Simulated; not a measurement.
# LuZn, PBE: a self-consistent calculation at fixed positions

Program: an electronic-structure code (development build), plane waves with its own PAW datasets. The cell matches entry 1523860 of the Crystallography Open Database, at 0.985 times its volume per atom.

## Input

Lengths are in Å, energies in eV and positions fractional. Keys for the starting density, mixing and convergence are left out.

```yaml
crystal:
  lattice:
    - [3.473845, 0.0, 0.0]
    - [0.0, 3.473845, 0.0]
    - [0.0, 0.0, 3.473845]
  atoms:
    - { symbol: Lu, position: [0.0, 0.0, 0.0] }
    - { symbol: Zn, position: [0.5, 0.5, 0.5] }
kpoints:
  mp_grid: { grid: [5, 5, 5], shift: [0.0, 0.0, 0.0] }
magnetization:
  spin_polarized: false
scf:
  occupations: { method: fermi_dirac }
  lower_state_search: "off"
hamiltonian:
  pseudopotentials: { kind: paw }
  xc: pbe
basis:
  ecutwfc: 420
```

## Result

- Free energy: -18052.1276 eV per cell, -9026.0638 eV per atom (its zero depends on the PAW datasets)
- Energy extrapolated to zero smearing: -18052.0959 eV per cell
- Valence electrons: 37
- k-points at the start of the run: 10
- Spin: not polarised

Electrons near each atom are the smooth valence density's integral over a sphere (radii in Å: Lu 1.40, Zn 1.40). The spheres may overlap, only waves up to 11 Å⁻¹ are summed, and the values aren't ionic charges.

| Atom | Electrons |
|---|---|
| Lu 1 | 22.84 |
| Zn 2 | 11.28 |

Long-wave Fourier components of the smooth valence density, as its integral over the cell times exp(-iG·r), in electrons:

| h k l | d, Å | Re | Im |
|---|---|---|---|
| 0 0 1 | 3.474 | 9.41 | 0.00 |
| 0 1 0 | 3.474 | 9.41 | 0.00 |
| 1 0 0 | 3.474 | 9.41 | 0.00 |
| 0 1 1 | 2.456 | 22.4 | 0.00 |
| 0 1 -1 | 2.456 | 22.4 | 0.00 |
| 1 0 1 | 2.456 | 22.4 | 0.00 |
| 1 0 -1 | 2.456 | 22.4 | 0.00 |
| 1 1 0 | 2.456 | 22.4 | 0.00 |
| 1 -1 0 | 2.456 | 22.4 | 0.00 |
| 1 1 1 | 2.006 | 6.34 | 0.00 |
| 1 1 -1 | 2.006 | 6.34 | 0.00 |
| 1 -1 1 | 2.006 | 6.34 | 0.00 |
| 1 -1 -1 | 2.006 | 6.34 | 0.00 |
| 0 0 2 | 1.737 | 16.3 | 0.00 |

This state isn't known to be the ground state.
